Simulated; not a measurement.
# Ni4Ta2, HSE06: a self-consistent calculation at fixed positions

Program: an electronic-structure code (development build), plane waves with its own PAW datasets. The cell is a known structure type with other elements put in, at an estimated volume. It was generated, and needn't be a real material.

## Input

Lengths are in Å, energies in eV and positions fractional. Keys for the starting density, mixing and convergence are left out.

```yaml
crystal:
  lattice:
    - [0.0, 3.441984, 3.441984]
    - [3.441984, 0.0, 3.441984]
    - [3.441984, 3.441984, 0.0]
  atoms:
    - { symbol: Ni, position: [0.625, 0.625, 0.625] }
    - { symbol: Ni, position: [0.125, 0.625, 0.625] }
    - { symbol: Ni, position: [0.625, 0.625, 0.125] }
    - { symbol: Ni, position: [0.625, 0.125, 0.625] }
    - { symbol: Ta, position: [0.0, 0.0, 0.0] }
    - { symbol: Ta, position: [0.25, 0.25, 0.25] }
kpoints:
  mp_grid: { grid: [3, 3, 3], shift: [0, 0, 0] }
magnetization:
  spin_polarized: false
scf:
  occupations: { method: fermi_dirac, width: 0.0383 }
hamiltonian:
  pseudopotentials: { kind: paw }
  xc: hse06
basis:
  ecutwfc: 420
```

## Result

The hybrid ran on the mesh above. Its free energy and density were then corrected to a 5×5×5 mesh, by adding the change that a PBE run showed between the two meshes.

- Free energy: -43216.2464 eV per cell, -7202.7077 eV per atom (its zero depends on the PAW datasets)
- Valence electrons: 98
- k-points at the start of the run: 4
- Spin: not polarised

Electrons near each atom are the smooth valence density's integral over a sphere (radii in Å: Ni 1.38, Ta 1.40). The spheres may overlap, only waves up to 11 Å⁻¹ are summed, and the values aren't ionic charges.

| Atom | Electrons |
|---|---|
| Ni 1 | 18.09 |
| Ni 2 | 18.09 |
| Ni 3 | 18.09 |
| Ni 4 | 18.09 |
| Ta 5 | 10.93 |
| Ta 6 | 10.93 |

Long-wave Fourier components of the smooth valence density, as the integral over the cell of the density times exp(-iG·r), in electrons:

| h k l | d, Å | Re | Im |
|---|---|---|---|
| 0 0 1 | 3.974 | -13.1 | 13.1 |
| 0 1 0 | 3.974 | -13.1 | 13.1 |
| 1 0 0 | 3.974 | -13.1 | 13.1 |
| 1 1 1 | 3.974 | -13.1 | -13.1 |
| 0 1 -1 | 2.434 | 9.58 | 0.00 |
| 1 0 -1 | 2.434 | 9.58 | 0.00 |
| 1 1 2 | 2.434 | 9.58 | 0.00 |
| 1 2 1 | 2.434 | 9.58 | 0.00 |
| 1 -1 0 | 2.434 | 9.58 | 0.00 |
| 2 1 1 | 2.434 | 9.58 | 0.00 |
| 0 1 2 | 2.076 | 18.9 | 18.9 |
| 0 2 1 | 2.076 | 18.9 | 18.9 |
| 1 0 2 | 2.076 | 18.9 | 18.9 |
| 1 1 -1 | 2.076 | 18.9 | -18.9 |

This state isn't known to be the ground state. Spin polarisation was switched off, and a magnetic state may lie much lower.
